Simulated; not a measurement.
# Ag2Al2S4, r2SCAN: a self-consistent calculation at fixed positions

Program: an electronic-structure code (development build), plane waves with its own PAW datasets. The cell matches entry 1509153 of the Crystallography Open Database, at 1.021 times its volume per atom.

## Input

Lengths are in Å, energies in eV and positions fractional. Keys for the starting density, mixing and convergence are left out.

```yaml
crystal:
  lattice:
    - [0.0, 5.735059, 0.0]
    - [5.735059, 0.0, 0.0]
    - [2.867529, 2.867529, -5.166084]
  atoms:
    - { symbol: Ag, position: [0.0, 0.0, 0.0] }
    - { symbol: Ag, position: [0.75, 0.25, 0.5] }
    - { symbol: Al, position: [0.5, 0.5, 0.0] }
    - { symbol: Al, position: [0.25, 0.75, 0.5] }
    - { symbol: S, position: [0.375, 0.425, 0.75] }
    - { symbol: S, position: [0.575, 0.125, 0.25] }
    - { symbol: S, position: [0.875, 0.825, 0.75] }
    - { symbol: S, position: [0.175, 0.625, 0.25] }
kpoints:
  mp_grid: { grid: [4, 4, 4], shift: [0.0, 0.0, 0.0] }
magnetization:
  spin_polarized: false
scf:
  occupations: { method: fermi_dirac, width: 0.1317 }
  lower_state_search: "off"
hamiltonian:
  pseudopotentials: { kind: paw }
  xc: r2scan
basis:
  ecutwfc: 500
```

## Result

- Free energy: -19919.2623 eV per cell, -2489.9078 eV per atom (its zero depends on the PAW datasets)
- Energy extrapolated to zero smearing: -19919.2622 eV per cell
- Valence electrons: 68
- k-points at the start of the run: 13
- Spin: not polarised

Electrons near each atom are the smooth valence density's integral over a sphere (radii in Å: Ag 1.40, Al 1.40, S 1.32). The spheres may overlap, only waves up to 11 Å⁻¹ are summed, and the values aren't ionic charges.

| Atom | Electrons |
|---|---|
| Ag 1 | 18.02 |
| Ag 2 | 18.02 |
| Al 3 | 2.51 |
| Al 4 | 2.51 |
| S 5 | 5.53 |
| S 6 | 5.53 |
| S 7 | 5.53 |
| S 8 | 5.53 |

Long-wave Fourier components of the smooth valence density, as its integral over the cell times exp(-iG·r), in electrons:

| h k l | d, Å | Re | Im |
|---|---|---|---|
| 0 1 0 | 5.014 | 12.7 | -12.7 |
| 0 1 1 | 5.014 | 12.7 | 12.7 |
| 1 0 0 | 5.014 | 12.7 | 12.7 |
| 1 0 1 | 5.014 | 12.7 | -12.7 |
| 1 1 0 | 3.190 | 27.5 | 11.2 |
| 1 -1 1 | 3.190 | 27.5 | 11.2 |
| 1 -1 -1 | 3.190 | 27.5 | -11.2 |
| 1 1 2 | 3.190 | 27.5 | -11.2 |
| 0 1 2 | 2.953 | 13.3 | -13.3 |
| 0 1 -1 | 2.953 | 13.3 | 13.3 |
| 1 0 2 | 2.953 | 13.3 | 13.3 |
| 1 0 -1 | 2.953 | 13.3 | -13.3 |
| 0 2 1 | 2.868 | 16.5 | 0.00 |
| 2 0 1 | 2.868 | 16.5 | 0.00 |

This state isn't known to be the ground state.
